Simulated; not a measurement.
# MgEr, a composed functional: a self-consistent calculation at fixed positions

Program: an electronic-structure code (development build), plane waves with its own PAW datasets. The cell is a known structure type with other elements put in, at an estimated volume. It was generated, and needn't be a real material.

## Input

Lengths are in Å, energies in eV and positions fractional. Keys for the starting density, mixing and convergence are left out.

```yaml
crystal:
  lattice:
    - [3.710431, 0.0, 0.0]
    - [0.0, 3.710431, 0.0]
    - [0.0, 0.0, 3.710431]
  atoms:
    - { symbol: Mg, position: [0.0, 0.0, 0.0] }
    - { symbol: Er, position: [0.5, 0.5, 0.5] }
kpoints:
  mp_grid: { grid: [3, 3, 3], shift: [0, 0, 0] }
magnetization:
  spin_polarized: false
scf:
  occupations: { method: gaussian, width: 0.0183 }
hamiltonian:
  pseudopotentials: { kind: paw }
  xc: { preset: r2scan0, exx: 0.117 }
basis:
  ecutwfc: 500
```

## Result

The hybrid ran on the mesh above. Its free energy and density were then corrected to a 5×5×5 mesh, by adding the change that an r2SCAN run showed between the two meshes.

- Free energy: -14019.9951 eV per cell, -7009.9976 eV per atom (its zero depends on the PAW datasets)
- Valence electrons: 32
- Spin: not polarised

Electrons near each atom are the smooth valence density's integral over a sphere (radii in Å: Mg 1.40, Er 1.40). The spheres may overlap, only waves up to 11 Å⁻¹ are summed, and the values aren't ionic charges.

| Atom | Electrons |
|---|---|
| Mg 1 | 9.04 |
| Er 2 | 20.05 |

Long-wave Fourier components of the smooth valence density, as its integral over the cell times exp(-iG·r), in electrons:

| h k l | d, Å | Re | Im |
|---|---|---|---|
| 0 0 1 | 3.710 | -8.64 | 0.00 |
| 0 1 0 | 3.710 | -8.55 | 0.00 |
| 1 0 0 | 3.710 | -8.60 | 0.00 |
| 0 1 1 | 2.624 | 19.9 | 0.00 |
| 0 1 -1 | 2.624 | 19.9 | 0.00 |
| 1 0 1 | 2.624 | 19.9 | 0.00 |
| 1 0 -1 | 2.624 | 19.9 | 0.00 |
| 1 1 0 | 2.624 | 19.9 | 0.00 |
| 1 -1 0 | 2.624 | 20.0 | 0.00 |
| 1 1 1 | 2.142 | -5.24 | 0.00 |
| 1 1 -1 | 2.142 | -5.25 | 0.00 |
| 1 -1 1 | 2.142 | -5.24 | 0.00 |
| 1 -1 -1 | 2.142 | -5.24 | 0.00 |
| 0 0 2 | 1.855 | 14.9 | 0.00 |

A later search on this cell and these settings reached a lower state, so the state above isn't the ground state.
